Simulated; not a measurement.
# W2Co6, PBE with spin-orbit coupling: a self-consistent calculation at fixed positions

Program: an electronic-structure code (development build), plane waves with its own PAW datasets. The cell is a known structure type with other elements put in, at an estimated volume. It was generated, and needn't be a real material.

## Input

Lengths are in Å, energies in eV and positions fractional. Keys for the starting density, mixing and convergence are left out.

```yaml
crystal:
  lattice:
    - [5.141019, 0.0, 0.0]
    - [-2.57051, 4.452256, 0.0]
    - [0.0, 0.0, 4.125757]
  atoms:
    - { symbol: W, position: [0.3333, 0.6667, 0.25] }
    - { symbol: W, position: [0.6666, 0.3333, 0.75] }
    - { symbol: Co, position: [0.8373, 0.6746, 0.25] }
    - { symbol: Co, position: [0.1627, 0.8373, 0.75] }
    - { symbol: Co, position: [0.3254, 0.1627, 0.25] }
    - { symbol: Co, position: [0.1627, 0.3254, 0.75] }
    - { symbol: Co, position: [0.8373, 0.1627, 0.25] }
    - { symbol: Co, position: [0.6746, 0.8373, 0.75] }
kpoints:
  mp_grid: { grid: [4, 4, 4], shift: [0.0, 0.0, 0.0] }
magnetization:
  noncollinear: true
  spin_orbit: true
scf:
  occupations: { method: gaussian, width: 0.1222 }
hamiltonian:
  pseudopotentials: { kind: paw_fr }
  xc: pbe
basis:
  ecutwfc: 420
```

## Result

- Free energy: -51578.0420 eV per cell, -6447.2552 eV per atom (its zero depends on the PAW datasets)
- Energy extrapolated to zero smearing: -51578.0091 eV per cell
- Valence electrons: 130
- k-points at the start of the run: 21
- Spin: spinor wavefunctions, with every site's spin moment under 0.01 μB

Electrons near each atom are the smooth valence density's integral over a sphere (radii in Å: W 1.40, Co 1.39). The spheres may overlap, only waves up to 11 Å⁻¹ are summed, and the values aren't ionic charges.

| Atom | Electrons |
|---|---|
| W 1 | 12.69 |
| W 2 | 12.69 |
| Co 3 | 17.19 |
| Co 4 | 17.18 |
| Co 5 | 17.18 |
| Co 6 | 17.19 |
| Co 7 | 17.18 |
| Co 8 | 17.18 |

Long-wave Fourier components of the smooth valence density, as its integral over the cell times exp(-iG·r), in electrons:

| h k l | d, Å | Re | Im |
|---|---|---|---|
| 0 1 0 | 4.452 | 7.02 | 0.00 |
| 1 0 0 | 4.452 | 7.01 | 0.00 |
| 1 -1 0 | 4.452 | 7.01 | 0.00 |
| 0 1 1 | 3.026 | -7.96 | 0.00 |
| 0 1 -1 | 3.026 | 7.96 | 0.00 |
| 1 0 1 | 3.026 | 7.97 | 0.00 |
| 1 0 -1 | 3.026 | -7.97 | 0.00 |
| 1 -1 1 | 3.026 | -7.97 | 0.00 |
| 1 -1 -1 | 3.026 | 7.97 | 0.00 |
| 1 1 0 | 2.571 | -11.0 | 0.00 |
| 1 -2 0 | 2.571 | -11.0 | 0.00 |
| 2 -1 0 | 2.571 | -11.0 | 0.01 |
| 0 2 0 | 2.226 | -35.9 | 0.00 |
| 2 0 0 | 2.226 | -35.9 | 0.00 |

A later search on this cell and these settings reached a state 3.0 meV per atom lower, so the state above isn't the ground state.
